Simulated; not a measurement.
# Pt2Se4, r2SCAN: a self-consistent calculation at fixed positions

Program: an electronic-structure code (development build), plane waves with its own PAW datasets. The cell is a crystal's, with a point defect. It was generated, and needn't be a real material.

## Input

Lengths are in Å, energies in eV and positions fractional. Keys for the starting density, mixing and convergence are left out.

```yaml
crystal:
  lattice:
    - [3.721045, 0.009068, -4.846455]
    - [-1.811772, 3.115859, 0.030302]
    - [3.749246, 0.119799, 4.867349]
  atoms:
    - { symbol: Pt, position: [0.037631, 0.668253, 0.27417] }
    - { symbol: Se, position: [0.546602, 0.703151, 0.797333] }
    - { symbol: Se, position: [0.444179, 0.363978, 0.198957] }
    - { symbol: Se, position: [0.943475, 0.362103, 0.727852] }
    - { symbol: Se, position: [0.985087, 0.999813, 0.004673] }
    - { symbol: Pt, position: [0.506051, 0.963339, 0.477461] }
kpoints:
  mp_grid: { grid: [4, 6, 4], shift: [0.0, 0.5, 0.5] }
magnetization:
  spin_polarized: false
scf:
  occupations: { method: gaussian, width: 0.1163 }
  lower_state_search: "off"
hamiltonian:
  pseudopotentials: { kind: paw }
  xc: r2scan
basis:
  ecutwfc: 500
```

## Result

- Free energy: -46982.6626 eV per cell, -7830.4438 eV per atom (its zero depends on the PAW datasets)
- Energy extrapolated to zero smearing: -46982.6590 eV per cell
- Valence electrons: 100
- k-points at the start of the run: 48
- Spin: not polarised

Electrons near each atom are the smooth valence density's integral over a sphere (radii in Å: Pt 1.40, Se 1.40). The spheres may overlap, only waves up to 11 Å⁻¹ are summed, and the values aren't ionic charges.

| Atom | Electrons |
|---|---|
| Pt 1 | 17.20 |
| Se 2 | 15.20 |
| Se 3 | 15.43 |
| Se 4 | 15.30 |
| Se 5 | 15.74 |
| Pt 6 | 17.46 |

Long-wave Fourier components of the smooth valence density, as its integral over the cell times exp(-iG·r), in electrons:

| h k l | d, Å | Re | Im |
|---|---|---|---|
| 0 0 1 | 5.455 | 3.05 | -3.75 |
| 1 0 0 | 5.374 | 0.06 | 2.35 |
| 1 0 -1 | 4.856 | 32.1 | 0.48 |
| 1 -1 0 | 3.397 | -1.80 | 5.24 |
| 0 1 -1 | 3.360 | -1.99 | -2.94 |
| 1 0 1 | 3.261 | -0.36 | 0.58 |
| 1 -1 1 | 3.163 | 2.05 | -4.58 |
| 0 1 0 | 3.146 | -1.32 | 6.20 |
| 1 0 -2 | 2.918 | -0.32 | 3.67 |
| 2 0 -1 | 2.881 | 2.34 | 5.22 |
| 0 0 2 | 2.728 | -16.3 | 1.89 |
| 2 0 0 | 2.687 | 51.9 | 4.11 |
| 1 -1 -1 | 2.668 | 49.7 | 3.72 |
| 2 -1 0 | 2.659 | -16.7 | -9.65 |

This state isn't known to be the ground state.
